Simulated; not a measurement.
# F6CaPb, r2SCAN: a self-consistent calculation at fixed positions

Program: an electronic-structure code (development build), plane waves with its own PAW datasets. The cell matches entry 1537423 of the Crystallography Open Database, at 1.007 times its volume per atom.

## Input

Lengths are in Å, energies in eV and positions fractional. Keys for the starting density, mixing and convergence are left out.

```yaml
crystal:
  lattice:
    - [0.0, 4.248167, 4.248167]
    - [4.248167, 0.0, 4.248167]
    - [4.248167, 4.248167, 0.0]
  atoms:
    - { symbol: F, position: [0.75, 0.25, 0.25] }
    - { symbol: F, position: [0.25, 0.75, 0.25] }
    - { symbol: F, position: [0.25, 0.75, 0.75] }
    - { symbol: F, position: [0.75, 0.25, 0.75] }
    - { symbol: F, position: [0.25, 0.25, 0.75] }
    - { symbol: F, position: [0.75, 0.75, 0.25] }
    - { symbol: Ca, position: [0.5, 0.5, 0.5] }
    - { symbol: Pb, position: [0.0, 0.0, 0.0] }
kpoints:
  mp_grid: { grid: [4, 4, 4], shift: [0.0, 0.0, 0.0] }
magnetization:
  spin_polarized: false
scf:
  occupations: { method: fermi_dirac }
  lower_state_search: "off"
hamiltonian:
  pseudopotentials: { kind: paw }
  xc: r2scan
basis:
  ecutwfc: 500
```

## Result

- Free energy: -18606.4015 eV per cell, -2325.8002 eV per atom (its zero depends on the PAW datasets)
- Energy extrapolated to zero smearing: -18606.4015 eV per cell
- Valence electrons: 66
- k-points at the start of the run: 8
- Spin: not polarised

Electrons near each atom are the smooth valence density's integral over a sphere (radii in Å: F 0.96, Ca 1.40, Pb 1.40). The spheres may overlap, only waves up to 11 Å⁻¹ are summed, and the values aren't ionic charges.

| Atom | Electrons |
|---|---|
| F 1 | 6.72 |
| F 2 | 6.72 |
| F 3 | 6.72 |
| F 4 | 6.72 |
| F 5 | 6.72 |
| F 6 | 6.72 |
| Ca 7 | 8.88 |
| Pb 8 | 11.93 |

Long-wave Fourier components of the smooth valence density, as its integral over the cell times exp(-iG·r), in electrons:

| h k l | d, Å | Re | Im |
|---|---|---|---|
| 0 0 1 | 4.905 | 2.74 | 0.00 |
| 0 1 0 | 4.905 | 2.74 | 0.00 |
| 1 0 0 | 4.905 | 2.74 | 0.00 |
| 1 1 1 | 4.905 | 2.74 | 0.00 |
| 0 1 1 | 4.248 | 29.1 | 0.00 |
| 1 0 1 | 4.248 | 29.1 | 0.00 |
| 1 1 0 | 4.248 | 29.1 | 0.00 |
| 0 1 -1 | 3.004 | 1.95 | 0.00 |
| 1 0 -1 | 3.004 | 1.95 | 0.00 |
| 1 1 2 | 3.004 | 1.95 | 0.00 |
| 1 -1 0 | 3.004 | 1.95 | 0.00 |
| 1 2 1 | 3.004 | 1.95 | 0.00 |
| 2 1 1 | 3.004 | 1.95 | 0.00 |
| 0 1 2 | 2.562 | 1.37 | 0.00 |

This state isn't known to be the ground state.
